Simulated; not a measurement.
# La4Ni2O4P2Br2, a composed functional: a self-consistent calculation at fixed positions

Program: an electronic-structure code (development build), plane waves with its own PAW datasets. The cell is a stack of two films. It was generated, and needn't be a real material.

## Input

Lengths are in Å, energies in eV and positions fractional. Keys for the starting density, mixing and convergence are left out.

```yaml
crystal:
  lattice:
    - [7.708673, -0.057932, 7.7e-05]
    - [-0.030696, 4.162972, -0.021325]
    - [8.7e-05, -0.045349, 8.787686]
  atoms:
    - { symbol: La, position: [0.996616, 0.448724, 0.378038] }
    - { symbol: La, position: [0.685656, 0.914458, 0.13003] }
    - { symbol: Ni, position: [0.330435, 0.95186, 0.364385] }
    - { symbol: Ni, position: [0.33478, 0.447443, 0.126744] }
    - { symbol: O, position: [0.82752, 0.917364, 0.360819] }
    - { symbol: O, position: [0.826849, 0.433622, 0.116072] }
    - { symbol: P, position: [0.455315, 0.414408, 0.357888] }
    - { symbol: P, position: [0.214233, 0.945034, 0.125576] }
    - { symbol: La, position: [0.092842, 0.424469, 0.864666] }
    - { symbol: La, position: [0.798886, 0.910583, 0.637736] }
    - { symbol: O, position: [0.954872, 0.433705, 0.635467] }
    - { symbol: O, position: [0.93794, 0.919017, 0.863362] }
    - { symbol: Br, position: [0.559922, 0.458111, 0.875445] }
    - { symbol: Br, position: [0.304898, 0.932998, 0.649601] }
kpoints:
  mp_grid: { grid: [3, 4, 2], shift: [0.0, 0.5, 0.5] }
magnetization:
  spin_polarized: false
scf:
  occupations: { method: fermi_dirac }
  lower_state_search: "off"
hamiltonian:
  pseudopotentials: { kind: paw }
  xc:
    exchange: { pbe: { weight: 1.0, kappa: 0.966, mu: 0.2352 } }
    correlation: pbesol
basis:
  ecutwfc: 420
```

## Result

- Free energy: -46252.7608 eV per cell, -3303.7686 eV per atom (its zero depends on the PAW datasets)
- Energy extrapolated to zero smearing: -46252.6631 eV per cell
- Valence electrons: 128
- k-points at the start of the run: 12
- Spin: not polarised

Electrons near each atom are the smooth valence density's integral over a sphere (radii in Å: La 1.40, Ni 1.38, O 0.95, P 1.39, Br 1.40). The spheres may overlap, only waves up to 11 Å⁻¹ are summed, and the values aren't ionic charges.

| Atom | Electrons |
|---|---|
| La 1 | 8.26 |
| La 2 | 8.26 |
| Ni 3 | 17.83 |
| Ni 4 | 17.85 |
| O 5 | 5.69 |
| O 6 | 5.63 |
| P 7 | 4.63 |
| P 8 | 4.61 |
| La 9 | 8.24 |
| La 10 | 8.32 |
| O 11 | 5.76 |
| O 12 | 5.67 |
| Br 13 | 6.13 |
| Br 14 | 6.13 |

Long-wave Fourier components of the smooth valence density, as its integral over the cell times exp(-iG·r), in electrons:

| h k l | d, Å | Re | Im |
|---|---|---|---|
| 0 0 1 | 8.787 | 2.31 | -21.3 |
| 1 0 0 | 7.708 | 4.29 | -12.3 |
| 1 0 -1 | 5.795 | 9.24 | -16.8 |
| 1 0 1 | 5.794 | -19.5 | 17.2 |
| 0 0 2 | 4.394 | -8.56 | -0.04 |
| 0 1 0 | 4.162 | -1.23 | 2.31 |
| 2 0 0 | 3.854 | -14.1 | 35.1 |
| 1 0 -2 | 3.817 | -5.92 | -3.55 |
| 1 0 2 | 3.817 | 5.95 | 7.25 |
| 0 1 -1 | 3.777 | -20.2 | -6.33 |
| 0 1 1 | 3.747 | -21.0 | -7.82 |
| 1 -1 0 | 3.686 | 0.63 | 5.76 |
| 1 1 0 | 3.640 | -9.92 | 3.22 |
| 2 0 -1 | 3.530 | -20.3 | -28.5 |

This state isn't known to be the ground state.
